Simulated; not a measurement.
# Gd2Mn2Si2, a composed functional: a self-consistent calculation at fixed positions

Program: an electronic-structure code (development build), plane waves with its own PAW datasets. The cell is strained, with displaced atoms. It was generated, and needn't be a real material.

## Input

Lengths are in Å, energies in eV and positions fractional. Keys for the starting density, mixing and convergence are left out.

```yaml
crystal:
  lattice:
    - [4.072342, 0.011956, -0.005886]
    - [0.011956, 4.057545, 0.007092]
    - [-0.010495, 0.012644, 7.256071]
  atoms:
    - { symbol: Gd, position: [0.250473, 0.289526, 0.671118] }
    - { symbol: Gd, position: [0.725381, 0.753612, 0.347434] }
    - { symbol: Mn, position: [0.715246, 0.275844, 0.989428] }
    - { symbol: Mn, position: [0.245489, 0.825663, 0.019056] }
    - { symbol: Si, position: [0.313869, 0.24519, 0.251597] }
    - { symbol: Si, position: [0.751591, 0.732582, 0.751985] }
kpoints:
  mp_grid: { grid: [5, 5, 3], shift: [0.0, 0.0, 0.0] }
magnetization:
  spin_polarized: false
scf:
  occupations: { method: fermi_dirac, width: 0.0198 }
  lower_state_search: "off"
hamiltonian:
  pseudopotentials: { kind: paw }
  xc: { exchange: rpbe, correlation: none }
basis:
  ecutwfc: 420
```

## Result

- Free energy: -27464.6681 eV per cell, -4577.4447 eV per atom (its zero depends on the PAW datasets)
- Energy extrapolated to zero smearing: -27464.6568 eV per cell
- Valence electrons: 74
- k-points at the start of the run: 38
- Spin: not polarised

Electrons near each atom are the smooth valence density's integral over a sphere (radii in Å: Gd 1.40, Mn 1.40, Si 1.40). The spheres may overlap, only waves up to 11 Å⁻¹ are summed, and the values aren't ionic charges.

| Atom | Electrons |
|---|---|
| Gd 1 | 15.93 |
| Gd 2 | 15.94 |
| Mn 3 | 14.35 |
| Mn 4 | 14.31 |
| Si 5 | 3.49 |
| Si 6 | 3.43 |

Long-wave Fourier components of the smooth valence density, as its integral over the cell times exp(-iG·r), in electrons:

| h k l | d, Å | Re | Im |
|---|---|---|---|
| 0 0 1 | 7.256 | 11.0 | 0.25 |
| 1 0 0 | 4.072 | -5.24 | -0.26 |
| 0 1 0 | 4.058 | 0.53 | -0.82 |
| 0 0 2 | 3.628 | 8.24 | 0.12 |
| 1 0 -1 | 3.556 | -15.9 | -3.30 |
| 1 0 1 | 3.547 | 13.8 | 0.70 |
| 0 1 1 | 3.547 | 23.2 | -6.35 |
| 0 1 -1 | 3.536 | -14.0 | 1.33 |
| 1 1 0 | 2.883 | -2.54 | -2.38 |
| 1 -1 0 | 2.866 | 3.36 | -5.04 |
| 1 0 -2 | 2.713 | 19.4 | 3.67 |
| 0 1 2 | 2.709 | -9.25 | 1.56 |
| 1 0 2 | 2.705 | -21.4 | 0.22 |
| 0 1 -2 | 2.700 | 17.4 | -0.16 |

This state isn't known to be the ground state.
